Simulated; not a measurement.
# S2Ni2Lu, revPBE with spin-orbit coupling: a self-consistent calculation at fixed positions

Program: an electronic-structure code (development build), plane waves with its own PAW datasets. The cell is a known structure type with other elements put in, then strained and with its atoms displaced. It was generated, and needn't be a real material.

## Input

Lengths are in Å, energies in eV and positions fractional. Keys for the starting density, mixing and convergence are left out.

```yaml
crystal:
  lattice:
    - [-0.047809, 3.994531, 0.010585]
    - [4.116981, -0.047809, -0.033317]
    - [2.075091, 1.960492, -4.790983]
  atoms:
    - { symbol: S, position: [0.332309, 0.34904, 0.267011] }
    - { symbol: S, position: [0.635876, 0.612822, 0.748417] }
    - { symbol: Ni, position: [0.735642, 0.216122, 0.549716] }
    - { symbol: Ni, position: [0.256121, 0.759534, 0.550041] }
    - { symbol: Lu, position: [0.990446, 0.983712, 0.008557] }
kpoints:
  mp_grid: { grid: [5, 5, 4], shift: [0.0, 0.5, 0.0] }
magnetization:
  noncollinear: true
  spin_orbit: true
scf:
  occupations: { method: methfessel_paxton, width: 0.0443 }
hamiltonian:
  pseudopotentials: { kind: paw_fr }
  xc: revpbe
basis:
  ecutwfc: 420
```

## Result

- Free energy: -28257.2418 eV per cell, -5651.4484 eV per atom (its zero depends on the PAW datasets)
- Energy extrapolated to zero smearing: -28257.2419 eV per cell
- Valence electrons: 73
- k-points at the start of the run: 51
- Spin: spinor wavefunctions, with every site's spin moment under 0.01 μB

Electrons near each atom are the smooth valence density's integral over a sphere (radii in Å: S 1.32, Ni 1.38, Lu 1.40). The spheres may overlap, only waves up to 11 Å⁻¹ are summed, and the values aren't ionic charges.

| Atom | Electrons |
|---|---|
| S 1 | 5.46 |
| S 2 | 5.68 |
| Ni 3 | 17.90 |
| Ni 4 | 17.95 |
| Lu 5 | 22.70 |

Long-wave Fourier components of the smooth valence density, as its integral over the cell times exp(-iG·r), in electrons:

| h k l | d, Å | Re | Im |
|---|---|---|---|
| 0 0 1 | 4.779 | -10.0 | 8.80 |
| 0 1 1 | 3.803 | 10.3 | 1.60 |
| 0 1 0 | 3.758 | 18.4 | 1.66 |
| 1 0 0 | 3.692 | 13.1 | 0.66 |
| 1 0 1 | 3.678 | 15.5 | -0.69 |
| 1 -1 0 | 2.900 | -5.09 | 0.56 |
| 1 1 1 | 2.833 | -4.39 | 8.10 |
| 0 1 2 | 2.540 | 21.0 | -1.80 |
| 0 1 -1 | 2.499 | 14.6 | 1.48 |
| 1 0 -1 | 2.497 | 19.5 | 2.63 |
| 1 -1 -1 | 2.497 | 38.3 | 6.57 |
| 1 0 2 | 2.485 | 16.0 | 0.23 |
| 1 -1 1 | 2.463 | 38.0 | -10.2 |
| 1 1 2 | 2.445 | 35.8 | -11.1 |

This state isn't known to be the ground state.
